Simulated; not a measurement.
# Ti2Gd2Ge2, PBE: a self-consistent calculation at fixed positions

Program: an electronic-structure code (development build), plane waves with its own PAW datasets. The cell is a crystal's, with a point defect. It was generated, and needn't be a real material.

## Input

Lengths are in Å, energies in eV and positions fractional. Keys for the starting density, mixing and convergence are left out.

```yaml
crystal:
  lattice:
    - [-0.009185, 4.08592, -0.001212]
    - [4.092499, -0.009185, 0.011489]
    - [2.019799, 2.040673, -7.714864]
  atoms:
    - { symbol: Ti, position: [0.311992, 0.308523, 0.352469] }
    - { symbol: Gd, position: [0.663437, 0.679035, 0.669706] }
    - { symbol: Ge, position: [0.102143, 0.148745, 0.756451] }
    - { symbol: Ge, position: [0.866949, 0.882274, 0.237786] }
    - { symbol: Gd, position: [0.014039, 0.504127, 0.993246] }
    - { symbol: Ti, position: [0.5155, 0.009342, 0.0039] }
kpoints:
  mp_grid: { grid: [5, 5, 3], shift: [0.0, 0.0, 0.0] }
magnetization:
  spin_polarized: false
scf:
  occupations: { method: fermi_dirac }
  lower_state_search: "off"
hamiltonian:
  pseudopotentials: { kind: paw }
  xc: pbe
basis:
  ecutwfc: 420
```

## Result

- Free energy: -32241.4472 eV per cell, -5373.5745 eV per atom (its zero depends on the PAW datasets)
- Energy extrapolated to zero smearing: -32240.6738 eV per cell
- Valence electrons: 88
- k-points at the start of the run: 38
- Spin: not polarised

Electrons near each atom are the smooth valence density's integral over a sphere (radii in Å: Ti 1.40, Gd 1.40, Ge 1.40). The spheres may overlap, only waves up to 11 Å⁻¹ are summed, and the values aren't ionic charges.

| Atom | Electrons |
|---|---|
| Ti 1 | 10.45 |
| Gd 2 | 15.90 |
| Ge 3 | 13.25 |
| Ge 4 | 13.07 |
| Gd 5 | 16.25 |
| Ti 6 | 10.97 |

Long-wave Fourier components of the smooth valence density, as its integral over the cell times exp(-iG·r), in electrons:

| h k l | d, Å | Re | Im |
|---|---|---|---|
| 0 0 1 | 7.720 | 14.4 | 5.99 |
| 0 1 0 | 3.961 | 2.03 | 1.77 |
| 1 0 1 | 3.950 | 9.11 | -1.24 |
| 0 1 1 | 3.950 | 1.09 | -5.38 |
| 1 0 0 | 3.949 | 10.5 | 4.22 |
| 0 0 2 | 3.860 | -9.78 | -2.60 |
| 0 1 -1 | 3.212 | 0.91 | 3.52 |
| 1 0 2 | 3.201 | 9.02 | -1.62 |
| 1 0 -1 | 3.199 | 9.12 | 0.42 |
| 0 1 2 | 3.194 | 3.50 | -2.65 |
| 1 -1 0 | 2.898 | 18.5 | 5.43 |
| 1 1 1 | 2.885 | 18.9 | 2.74 |
| 1 -1 1 | 2.717 | -26.4 | 3.17 |
| 1 -1 -1 | 2.709 | -20.9 | -1.80 |

This state isn't known to be the ground state.
